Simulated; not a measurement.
# Cs2FeO6Na, r2SCAN: a self-consistent calculation at fixed positions

Program: an electronic-structure code (development build), plane waves with its own PAW datasets. The cell is a known structure type with other elements put in, then strained and with its atoms displaced. It was generated, and needn't be a real material.

## Input

Lengths are in Å, energies in eV and positions fractional. Keys for the starting density, mixing and convergence are left out.

```yaml
crystal:
  lattice:
    - [0.110429, 4.365951, 4.426817]
    - [4.407016, 0.067436, 4.469809]
    - [4.433696, 4.435624, 0.040756]
  atoms:
    - { symbol: Cs, position: [0.251992, 0.236683, 0.240679] }
    - { symbol: Cs, position: [0.72553, 0.741652, 0.773721] }
    - { symbol: Fe, position: [0.999903, 0.996188, 0.000411], spin: 4.0 }
    - { symbol: O, position: [0.755113, 0.229134, 0.221462] }
    - { symbol: O, position: [0.229284, 0.77441, 0.22548] }
    - { symbol: O, position: [0.213022, 0.784288, 0.815541] }
    - { symbol: O, position: [0.763884, 0.21618, 0.795669] }
    - { symbol: O, position: [0.241104, 0.235481, 0.754964] }
    - { symbol: O, position: [0.796266, 0.810355, 0.214711] }
    - { symbol: Na, position: [0.496269, 0.505735, 0.491065] }
kpoints:
  mp_grid: { grid: [4, 4, 4], shift: [0.5, 0.0, 0.0] }
magnetization:
  spin_polarized: true
scf:
  occupations: { method: fermi_dirac }
hamiltonian:
  pseudopotentials: { kind: paw }
  xc: r2scan
basis:
  ecutwfc: 500
```

## Result

- Free energy: -20751.4404 eV per cell, -2075.1440 eV per atom (its zero depends on the PAW datasets)
- Energy extrapolated to zero smearing: -20751.4304 eV per cell
- Valence electrons: 79
- k-points at the start of the run: 32
- Spin: collinear
- Total spin moment of the cell: about 7.0 μB

Electrons near each atom are the smooth valence density's integral over a sphere (radii in Å: Cs 1.40, Fe 1.40, O 0.95, Na 1.40). The spheres may overlap, only waves up to 11 Å⁻¹ are summed, and the values aren't ionic charges. The spin moments are the program's own, from other spheres that don't overlap.

| Atom | Electrons | Spin moment, μB |
|---|---|---|
| Cs 1 | 6.71 | 0.04 |
| Cs 2 | 6.71 | 0.05 |
| Fe 3 | 17.13 | 1.93 |
| O 4 | 5.42 | 0.81 |
| O 5 | 5.42 | 0.73 |
| O 6 | 5.56 | 0.49 |
| O 7 | 5.42 | 0.69 |
| O 8 | 5.38 | 0.87 |
| O 9 | 5.55 | 0.52 |
| Na 10 | 8.32 | 0.00 |

Long-wave Fourier components of the smooth valence density, as its integral over the cell times exp(-iG·r), in electrons:

| h k l | d, Å | Re | Im |
|---|---|---|---|
| 1 1 1 | 5.149 | 13.8 | -0.80 |
| 0 0 1 | 5.087 | 14.1 | -0.92 |
| 0 1 0 | 5.043 | 12.5 | 0.24 |
| 1 0 0 | 4.978 | 9.39 | -0.34 |
| 1 1 0 | 4.427 | 22.1 | 2.52 |
| 1 0 1 | 4.365 | 21.2 | 0.35 |
| 0 1 1 | 4.363 | 22.1 | 0.83 |
| 1 2 1 | 3.138 | 18.1 | 5.05 |
| 1 1 2 | 3.136 | 17.9 | 2.63 |
| 0 1 -1 | 3.110 | 17.0 | 2.35 |
| 2 1 1 | 3.107 | 16.8 | 4.42 |
| 1 0 -1 | 3.078 | 16.6 | 1.38 |
| 1 -1 0 | 3.039 | 16.0 | -0.79 |
| 2 2 1 | 2.684 | 2.84 | 2.11 |

This state isn't known to be the ground state.
